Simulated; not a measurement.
# NiMn3NO4TbBi2I, PBE: a self-consistent calculation at fixed positions

Program: an electronic-structure code (development build), plane waves with its own PAW datasets. The cell is a stack of two films. It was generated, and needn't be a real material.

## Input

Lengths are in Å, energies in eV and positions fractional. Keys for the starting density, mixing and convergence are left out.

```yaml
crystal:
  lattice:
    - [3.94694, 0.011288, -0.013396]
    - [0.011288, 3.960124, -0.022866]
    - [-0.049791, -0.084988, 15.01985]
  atoms:
    - { symbol: Ni, position: [0.624182, 0.187222, 0.194138] }
    - { symbol: Mn, position: [0.137357, 0.178003, 0.067562] }
    - { symbol: Mn, position: [0.141346, 0.67735, 0.193786] }
    - { symbol: Mn, position: [0.627446, 0.678063, 0.067889] }
    - { symbol: "N", position: [0.12977, 0.678103, 0.065557] }
    - { symbol: O, position: [0.368629, 0.981715, 0.611001] }
    - { symbol: O, position: [0.870281, 0.484394, 0.610933] }
    - { symbol: O, position: [0.370062, 0.994273, 0.807262] }
    - { symbol: O, position: [0.870911, 0.484446, 0.809925] }
    - { symbol: Tb, position: [0.846044, 0.99079, 0.710004] }
    - { symbol: Bi, position: [0.365325, 0.487332, 0.530633] }
    - { symbol: Bi, position: [0.367534, 0.501716, 0.887076] }
    - { symbol: I, position: [0.856005, 0.981103, 0.372334] }
kpoints:
  mp_grid: { grid: [5, 5, 2], shift: [0.5, 0.5, 0.0] }
magnetization:
  spin_polarized: false
scf:
  occupations: { method: fermi_dirac }
  lower_state_search: "off"
hamiltonian:
  pseudopotentials: { kind: paw }
  xc: pbe
basis:
  ecutwfc: 420
```

## Result

- Free energy: -62434.2327 eV per cell, -4802.6333 eV per atom (its zero depends on the PAW datasets)
- Energy extrapolated to zero smearing: -62433.6602 eV per cell
- Valence electrons: 158
- k-points at the start of the run: 26
- Spin: not polarised

Electrons near each atom are the smooth valence density's integral over a sphere (radii in Å: Ni 1.38, Mn 1.40, N 1.02, O 0.95, Tb 1.40, Bi 1.40, I 1.40). The spheres may overlap, only waves up to 11 Å⁻¹ are summed, and the values aren't ionic charges.

| Atom | Electrons |
|---|---|
| Ni 1 | 17.26 |
| Mn 2 | 14.67 |
| Mn 3 | 14.37 |
| Mn 4 | 14.71 |
| N 5 | 5.00 |
| O 6 | 5.61 |
| O 7 | 5.61 |
| O 8 | 5.61 |
| O 9 | 5.61 |
| Tb 10 | 16.74 |
| Bi 11 | 12.62 |
| Bi 12 | 12.68 |
| I 13 | 15.05 |

Long-wave Fourier components of the smooth valence density, as its integral over the cell times exp(-iG·r), in electrons:

| h k l | d, Å | Re | Im |
|---|---|---|---|
| 0 0 1 | 15.019 | 18.4 | -7.69 |
| 0 0 2 | 7.509 | -9.96 | -33.0 |
| 0 0 3 | 5.006 | -15.5 | -14.6 |
| 0 1 0 | 3.960 | 5.21 | 1.53 |
| 1 0 0 | 3.947 | 1.14 | 4.41 |
| 0 1 -1 | 3.840 | -9.91 | 4.89 |
| 1 0 -1 | 3.824 | -7.03 | -9.19 |
| 0 1 1 | 3.818 | -12.2 | -1.84 |
| 1 0 1 | 3.811 | -2.86 | -11.2 |
| 0 0 4 | 3.755 | -14.8 | -7.51 |
| 0 1 -2 | 3.519 | -22.6 | 3.44 |
| 1 0 -2 | 3.503 | -8.03 | -20.5 |
| 0 1 2 | 3.486 | -23.8 | 3.85 |
| 1 0 2 | 3.484 | -10.5 | -19.7 |

This state isn't known to be the ground state.
